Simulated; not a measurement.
# Sc2Al2O2N2, PBE: a self-consistent calculation at fixed positions

Program: an electronic-structure code (development build), plane waves with its own PAW datasets. The cell is a known structure type with other elements put in, then strained and with its atoms displaced. It was generated, and needn't be a real material.

## Input

Lengths are in Å, energies in eV and positions fractional. Keys for the starting density, mixing and convergence are left out.

```yaml
crystal:
  lattice:
    - [1.661574, 2.878916, 0.040351]
    - [-1.575889, 2.829446, 0.002553]
    - [0.087833, -1.826508, 10.107062]
  atoms:
    - { symbol: Sc, position: [0.021816, 0.072086, 0.008588] }
    - { symbol: Sc, position: [0.484577, 0.486433, 0.494543] }
    - { symbol: Al, position: [0.733479, 0.798536, 0.230437] }
    - { symbol: Al, position: [0.261903, 0.215712, 0.801276] }
    - { symbol: O, position: [0.278035, 0.099, 0.578698] }
    - { symbol: O, position: [0.855005, 0.777907, 0.403948] }
    - { symbol: "N", position: [0.550011, 0.676381, 0.878104] }
    - { symbol: "N", position: [0.358523, 0.375473, 0.160728] }
kpoints:
  mp_grid: { grid: [6, 6, 2], shift: [0.5, 0.5, 0.0] }
magnetization:
  spin_polarized: false
scf:
  occupations: { method: methfessel_paxton, width: 0.0102 }
  lower_state_search: "off"
hamiltonian:
  pseudopotentials: { kind: paw }
  xc: pbe
basis:
  ecutwfc: 420
```

## Result

- Free energy: -7257.4720 eV per cell, -907.1840 eV per atom (its zero depends on the PAW datasets)
- Energy extrapolated to zero smearing: -7257.4719 eV per cell
- Valence electrons: 50
- k-points at the start of the run: 36
- Spin: not polarised

Electrons near each atom are the smooth valence density's integral over a sphere (radii in Å: Sc 1.40, Al 1.40, O 0.95, N 1.02). The spheres may overlap, only waves up to 11 Å⁻¹ are summed, and the values aren't ionic charges.

| Atom | Electrons |
|---|---|
| Sc 1 | 10.08 |
| Sc 2 | 10.52 |
| Al 3 | 3.35 |
| Al 4 | 2.75 |
| O 5 | 5.78 |
| O 6 | 5.86 |
| N 7 | 5.01 |
| N 8 | 4.98 |

Long-wave Fourier components of the smooth valence density, as its integral over the cell times exp(-iG·r), in electrons:

| h k l | d, Å | Re | Im |
|---|---|---|---|
| 0 0 1 | 10.118 | -2.71 | -2.29 |
| 0 0 2 | 5.059 | 17.8 | 1.19 |
| 0 0 3 | 3.373 | -6.45 | 0.97 |
| 1 0 0 | 2.846 | -3.41 | -3.84 |
| 1 1 -1 | 2.837 | -4.12 | -5.50 |
| 1 1 0 | 2.811 | 4.29 | -1.99 |
| 1 0 -1 | 2.789 | 5.32 | 2.36 |
| 0 1 0 | 2.764 | 0.18 | -0.72 |
| 0 1 -1 | 2.740 | 5.27 | -4.68 |
| 1 0 1 | 2.694 | 8.29 | -2.37 |
| 1 1 -2 | 2.658 | 8.04 | -4.62 |
| 0 1 1 | 2.599 | 4.81 | -0.45 |
| 1 1 1 | 2.597 | 11.8 | -4.36 |
| 1 0 -2 | 2.554 | 10.4 | -2.18 |

This state isn't known to be the ground state.
